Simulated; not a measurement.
# Er4InGe4Pd2, PBE: a self-consistent calculation at fixed positions

Program: an electronic-structure code (development build), plane waves with its own PAW datasets. The cell is a known structure type with other elements put in, then strained and with its atoms displaced. It was generated, and needn't be a real material.

## Input

Lengths are in Å, energies in eV and positions fractional. Keys for the starting density, mixing and convergence are left out.

```yaml
crystal:
  lattice:
    - [0.055031, 4.187298, 0.08963]
    - [7.374398, -1.993041, 0.051631]
    - [2.050339, -0.112393, -6.827729]
  atoms:
    - { symbol: Er, position: [0.292693, 0.787742, 0.380417] }
    - { symbol: Er, position: [0.631744, 0.187774, 0.599578] }
    - { symbol: Er, position: [0.34459, 0.703768, 0.934145] }
    - { symbol: Er, position: [0.589926, 0.348632, 0.088852] }
    - { symbol: In, position: [0.057475, 0.989694, 0.984806] }
    - { symbol: Ge, position: [0.239814, 0.442361, 0.73196] }
    - { symbol: Ge, position: [0.821898, 0.599527, 0.225364] }
    - { symbol: Ge, position: [0.155289, 0.131609, 0.374406] }
    - { symbol: Ge, position: [0.960981, 0.844255, 0.637715] }
    - { symbol: Pd, position: [0.212038, 0.448437, 0.352621] }
    - { symbol: Pd, position: [0.728623, 0.56732, 0.64945] }
kpoints:
  mp_grid: { grid: [5, 3, 3], shift: [0.0, 0.0, 0.0] }
magnetization:
  spin_polarized: false
scf:
  occupations: { method: fermi_dirac }
  lower_state_search: "off"
hamiltonian:
  pseudopotentials: { kind: paw }
  xc: pbe
basis:
  ecutwfc: 420
```

## Result

- Free energy: -85068.7145 eV per cell, -7733.5195 eV per atom (its zero depends on the PAW datasets)
- Energy extrapolated to zero smearing: -85067.6914 eV per cell
- Valence electrons: 193
- k-points at the start of the run: 23
- Spin: not polarised

Electrons near each atom are the smooth valence density's integral over a sphere (radii in Å: Er 1.40, In 1.40, Ge 1.40, Pd 1.40). The spheres may overlap, only waves up to 11 Å⁻¹ are summed, and the values aren't ionic charges.

| Atom | Electrons |
|---|---|
| Er 1 | 20.39 |
| Er 2 | 20.16 |
| Er 3 | 20.23 |
| Er 4 | 20.30 |
| In 5 | 11.50 |
| Ge 6 | 13.67 |
| Ge 7 | 13.64 |
| Ge 8 | 13.41 |
| Ge 9 | 13.73 |
| Pd 10 | 17.81 |
| Pd 11 | 18.14 |

Long-wave Fourier components of the smooth valence density, as its integral over the cell times exp(-iG·r), in electrons:

| h k l | d, Å | Re | Im |
|---|---|---|---|
| 0 1 0 | 7.113 | -30.9 | 10.4 |
| 0 0 1 | 6.849 | -20.6 | -2.57 |
| 0 1 1 | 5.798 | -10.7 | 9.67 |
| 0 1 -1 | 4.368 | -1.63 | 1.52 |
| 1 0 0 | 4.055 | -7.11 | -19.8 |
| 1 -1 0 | 3.974 | -1.21 | -20.5 |
| 1 -1 -1 | 3.625 | 12.5 | -2.89 |
| 0 2 1 | 3.587 | 8.49 | 11.6 |
| 0 2 0 | 3.557 | -10.2 | -2.25 |
| 1 0 1 | 3.550 | -27.0 | -2.31 |
| 0 1 2 | 3.484 | 1.23 | 7.74 |
| 1 0 -1 | 3.432 | 5.15 | 4.28 |
| 0 0 2 | 3.425 | 2.60 | -5.47 |
| 1 -1 1 | 3.275 | -0.74 | 2.81 |

This state isn't known to be the ground state.
